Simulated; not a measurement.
# Rb2Ag6Se4, a composed functional: a self-consistent calculation at fixed positions

Program: an electronic-structure code (development build), plane waves with its own PAW datasets. The cell is a known structure type with other elements put in, at an estimated volume. It was generated, and needn't be a real material.

## Input

Lengths are in Å, energies in eV and positions fractional. Keys for the starting density, mixing and convergence are left out.

```yaml
crystal:
  lattice:
    - [0.0, 4.435905, 0.0]
    - [8.361397, -2.217953, 0.0]
    - [3.493388, 0.0, -8.388196]
  atoms:
    - { symbol: Rb, position: [0.1369, 0.2738, 0.9542] }
    - { symbol: Rb, position: [0.8631, 0.7262, 0.0458] }
    - { symbol: Ag, position: [0.5903, 0.1806, 0.3615] }
    - { symbol: Ag, position: [0.4097, 0.8194, 0.6385] }
    - { symbol: Se, position: [0.522, 0.044, 0.7704] }
    - { symbol: Se, position: [0.478, 0.956, 0.2296] }
    - { symbol: Ag, position: [0.0566, 0.1132, 0.6005] }
    - { symbol: Ag, position: [0.9434, 0.8868, 0.3995] }
    - { symbol: Se, position: [0.1945, 0.389, 0.3152] }
    - { symbol: Se, position: [0.8055, 0.611, 0.6848] }
    - { symbol: Ag, position: [0.6891, 0.3782, 0.5585] }
    - { symbol: Ag, position: [0.3109, 0.6218, 0.4415] }
kpoints:
  mp_grid: { grid: [4, 3, 2], shift: [0.5, 0.0, 0.5] }
magnetization:
  spin_polarized: false
scf:
  occupations: { method: fermi_dirac, width: 0.0154 }
  lower_state_search: "off"
hamiltonian:
  pseudopotentials: { kind: paw }
  xc: { exchange: b88, correlation: pbe }
basis:
  ecutwfc: 420
```

## Result

- Free energy: -74139.2228 eV per cell, -6178.2686 eV per atom (its zero depends on the PAW datasets)
- Energy extrapolated to zero smearing: -74139.2228 eV per cell
- Valence electrons: 196
- k-points at the start of the run: 12
- Spin: not polarised

Electrons near each atom are the smooth valence density's integral over a sphere (radii in Å: Rb 1.40, Ag 1.40, Se 1.40). The spheres may overlap, only waves up to 11 Å⁻¹ are summed, and the values aren't ionic charges.

| Atom | Electrons |
|---|---|
| Rb 1 | 7.47 |
| Rb 2 | 7.47 |
| Ag 3 | 18.04 |
| Ag 4 | 18.04 |
| Se 5 | 15.04 |
| Se 6 | 15.04 |
| Ag 7 | 18.07 |
| Ag 8 | 18.07 |
| Se 9 | 14.97 |
| Se 10 | 14.97 |
| Ag 11 | 18.04 |
| Ag 12 | 18.04 |

Long-wave Fourier components of the smooth valence density, as its integral over the cell times exp(-iG·r), in electrons:

| h k l | d, Å | Re | Im |
|---|---|---|---|
| 0 0 1 | 8.388 | -78.6 | 0.00 |
| 0 1 0 | 7.719 | 19.9 | 0.00 |
| 0 1 1 | 7.232 | -4.05 | 0.00 |
| 0 1 -1 | 4.830 | 10.2 | 0.00 |
| 0 1 2 | 4.477 | -9.26 | 0.00 |
| 1 0 0 | 4.263 | -17.9 | 0.00 |
| 1 -1 0 | 4.263 | -17.9 | 0.00 |
| 0 0 2 | 4.194 | -6.71 | 0.00 |
| 0 2 1 | 4.167 | 23.2 | 0.00 |
| 1 -1 -1 | 3.975 | -10.3 | 0.00 |
| 1 0 1 | 3.975 | -10.3 | 0.00 |
| 0 2 0 | 3.859 | 2.10 | 0.00 |
| 1 -1 1 | 3.647 | 17.9 | 0.00 |
| 1 0 -1 | 3.647 | 17.9 | 0.00 |

This state isn't known to be the ground state.
